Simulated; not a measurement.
# ScAu, PBE: a self-consistent calculation at fixed positions

Program: an electronic-structure code (development build), plane waves with its own PAW datasets. The cell is strained, with displaced atoms. It was generated, and needn't be a real material.

## Input

Lengths are in Å, energies in eV and positions fractional. Keys for the starting density, mixing and convergence are left out.

```yaml
crystal:
  lattice:
    - [3.181388, -0.129631, 0.018306]
    - [-0.129631, 3.444162, 0.037512]
    - [0.018306, 0.037512, 3.300767]
  atoms:
    - { symbol: Sc, position: [0.498906, 0.495573, 0.483566] }
    - { symbol: Au, position: [0.014024, 0.011274, 0.99345] }
kpoints:
  mp_grid: { grid: [6, 5, 6], shift: [0.5, 0.0, 0.5] }
magnetization:
  spin_polarized: false
scf:
  occupations: { method: fermi_dirac }
  lower_state_search: "off"
hamiltonian:
  pseudopotentials: { kind: paw }
  xc: pbe
basis:
  ecutwfc: 420
```

## Result

- Free energy: -15286.6349 eV per cell, -7643.3175 eV per atom (its zero depends on the PAW datasets)
- Energy extrapolated to zero smearing: -15286.6170 eV per cell
- Valence electrons: 30
- k-points at the start of the run: 90
- Spin: not polarised

Electrons near each atom are the smooth valence density's integral over a sphere (radii in Å: Sc 1.40, Au 1.40). The spheres may overlap, only waves up to 11 Å⁻¹ are summed, and the values aren't ionic charges.

| Atom | Electrons |
|---|---|
| Sc 1 | 9.65 |
| Au 2 | 18.02 |

Long-wave Fourier components of the smooth valence density, as its integral over the cell times exp(-iG·r), in electrons:

| h k l | d, Å | Re | Im |
|---|---|---|---|
| 0 1 0 | 3.435 | 6.00 | -1.13 |
| 0 0 1 | 3.300 | 5.90 | -0.19 |
| 1 0 0 | 3.174 | 5.65 | -1.14 |
| 1 -1 0 | 2.428 | 14.4 | -0.27 |
| 0 1 1 | 2.408 | 14.2 | 0.39 |
| 0 1 -1 | 2.353 | 13.8 | -1.37 |
| 1 0 1 | 2.302 | 13.5 | 0.12 |
| 1 0 -1 | 2.273 | 13.2 | -1.56 |
| 1 1 0 | 2.245 | 13.0 | -1.17 |
| 1 -1 -1 | 1.962 | 2.73 | 0.10 |
| 1 -1 1 | 1.950 | 2.68 | -0.17 |
| 1 1 1 | 1.877 | 2.43 | -1.24 |
| 1 1 -1 | 1.836 | 2.20 | -0.93 |
| 0 2 0 | 1.718 | 8.34 | -0.57 |

This state isn't known to be the ground state.
